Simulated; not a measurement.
# NdO6C3H3, PBE: a self-consistent calculation at fixed positions

Program: an electronic-structure code (development build), plane waves with its own PAW datasets. The cell is strained, with displaced atoms. It was generated, and needn't be a real material.

## Input

Lengths are in Å, energies in eV and positions fractional. Keys for the starting density, mixing and convergence are left out.

```yaml
crystal:
  lattice:
    - [5.131395, 2.92706, 1.259917]
    - [-5.152644, 2.919294, 1.360521]
    - [-0.01735, -5.852463, 1.324009]
  atoms:
    - { symbol: Nd, position: [0.795849, 0.78949, 0.803053] }
    - { symbol: O, position: [0.223076, 0.226987, 0.468653] }
    - { symbol: O, position: [0.461297, 0.205309, 0.189897] }
    - { symbol: O, position: [0.191056, 0.45706, 0.184449] }
    - { symbol: O, position: [0.897766, 0.511512, 0.918476] }
    - { symbol: O, position: [0.911174, 0.918644, 0.510853] }
    - { symbol: O, position: [0.526593, 0.945034, 0.936388] }
    - { symbol: C, position: [0.181251, 0.627076, 0.175916] }
    - { symbol: C, position: [0.18202, 0.180018, 0.648348] }
    - { symbol: C, position: [0.657197, 0.214211, 0.20619] }
    - { symbol: H, position: [0.44446, 0.950771, 0.434724] }
    - { symbol: H, position: [0.406105, 0.410979, 0.936512] }
    - { symbol: H, position: [0.921315, 0.4212, 0.424377] }
kpoints:
  mp_grid: { grid: [5, 5, 5], shift: [0.0, 0.5, 0.0] }
magnetization:
  spin_polarized: false
scf:
  occupations: { method: fermi_dirac }
  lower_state_search: "off"
hamiltonian:
  pseudopotentials: { kind: paw }
  xc: pbe
basis:
  ecutwfc: 420
```

## Result

- Free energy: -11533.6300 eV per cell, -887.2023 eV per atom (its zero depends on the PAW datasets)
- Energy extrapolated to zero smearing: -11533.3199 eV per cell
- Valence electrons: 65
- k-points at the start of the run: 63
- Spin: not polarised

Electrons near each atom are the smooth valence density's integral over a sphere (radii in Å: Nd 1.40, O 0.95, C 1.06, H 0.66). The spheres may overlap, only waves up to 11 Å⁻¹ are summed, and the values aren't ionic charges.

| Atom | Electrons |
|---|---|
| Nd 1 | 11.52 |
| O 2 | 5.95 |
| O 3 | 6.27 |
| O 4 | 6.32 |
| O 5 | 6.02 |
| O 6 | 6.15 |
| O 7 | 6.07 |
| C 8 | 6.46 |
| C 9 | 5.92 |
| C 10 | 6.66 |
| H 11 | 0.80 |
| H 12 | 0.96 |
| H 13 | 1.09 |

Long-wave Fourier components of the smooth valence density, as the integral over the cell of the density times exp(-iG·r), in electrons:

| h k l | d, Å | Re | Im |
|---|---|---|---|
| 1 -1 0 | 5.141 | 7.92 | -1.07 |
| 1 0 -1 | 5.088 | 7.80 | 0.17 |
| 0 1 -1 | 5.082 | 7.81 | -0.33 |
| 0 1 0 | 3.624 | 2.62 | -2.15 |
| 0 0 1 | 3.602 | 5.16 | -0.81 |
| 1 0 0 | 3.580 | 3.30 | 0.63 |
| 1 -1 -1 | 2.976 | -14.8 | -9.83 |
| 2 -1 -1 | 2.959 | -5.51 | 1.93 |
| 1 -2 1 | 2.955 | -6.98 | -4.40 |
| 1 1 -1 | 2.929 | -14.6 | 8.18 |
| 1 1 -2 | 2.925 | -8.82 | -0.36 |
| 1 -1 1 | 2.925 | -13.3 | 8.39 |
| 1 -2 0 | 2.583 | 10.5 | -1.42 |
| 2 -2 0 | 2.571 | 14.3 | 0.28 |

This state isn't known to be the ground state. Spin polarisation was switched off, and a magnetic state may lie much lower.
